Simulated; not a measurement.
# Ho2Ag2Sn2, r2SCAN: a self-consistent calculation at fixed positions

Program: an electronic-structure code (development build), plane waves with its own PAW datasets. The cell is strained, with displaced atoms. It was generated, and needn't be a real material.

## Input

Lengths are in Å, energies in eV and positions fractional. Keys for the starting density, mixing and convergence are left out.

```yaml
crystal:
  lattice:
    - [2.315043, 3.991468, -0.015156]
    - [-2.323154, 3.996151, 0.01772]
    - [-0.051488, 0.002318, 7.143508]
  atoms:
    - { symbol: Ho, position: [0.009035, 0.032239, 0.019074] }
    - { symbol: Ho, position: [0.976375, 0.011688, 0.492753] }
    - { symbol: Ag, position: [0.349601, 0.322192, 0.704351] }
    - { symbol: Ag, position: [0.630456, 0.706067, 0.190961] }
    - { symbol: Sn, position: [0.331736, 0.307973, 0.291154] }
    - { symbol: Sn, position: [0.664925, 0.659699, 0.77615] }
kpoints:
  mp_grid: { grid: [5, 5, 3], shift: [0.0, 0.0, 0.5] }
magnetization:
  spin_polarized: false
scf:
  occupations: { method: gaussian, width: 0.0316 }
  lower_state_search: standard
hamiltonian:
  pseudopotentials: { kind: paw }
  xc: r2scan
basis:
  ecutwfc: 500
```

## Result

- Free energy: -49943.3150 eV per cell, -8323.8858 eV per atom (its zero depends on the PAW datasets)
- Energy extrapolated to zero smearing: -49943.2909 eV per cell
- Valence electrons: 108
- k-points at the start of the run: 38
- Spin: not polarised

Electrons near each atom are the smooth valence density's integral over a sphere (radii in Å: Ho 1.40, Ag 1.40, Sn 1.40). The spheres may overlap, only waves up to 11 Å⁻¹ are summed, and the values aren't ionic charges.

| Atom | Electrons |
|---|---|
| Ho 1 | 18.96 |
| Ho 2 | 18.95 |
| Ag 3 | 18.29 |
| Ag 4 | 18.33 |
| Sn 5 | 12.56 |
| Sn 6 | 12.47 |

Long-wave Fourier components of the smooth valence density, as its integral over the cell times exp(-iG·r), in electrons:

| h k l | d, Å | Re | Im |
|---|---|---|---|
| 0 0 1 | 7.143 | 0.12 | -2.42 |
| 0 1 0 | 4.014 | 11.8 | -4.41 |
| 1 0 0 | 4.007 | 2.56 | 0.15 |
| 1 1 0 | 3.994 | 5.46 | -3.76 |
| 0 0 2 | 3.571 | -9.70 | -11.7 |
| 0 1 1 | 3.519 | 8.11 | 3.60 |
| 1 0 -1 | 3.513 | -5.38 | 8.95 |
| 1 1 1 | 3.487 | -8.79 | -16.3 |
| 1 1 -1 | 3.485 | 7.85 | -15.5 |
| 0 1 -1 | 3.481 | -8.05 | 16.5 |
| 1 0 1 | 3.477 | 3.98 | 5.56 |
| 0 1 2 | 2.685 | 39.7 | -2.22 |
| 1 0 -2 | 2.682 | 41.1 | -1.76 |
| 1 1 2 | 2.663 | 37.4 | -0.28 |

This state isn't known to be the ground state.
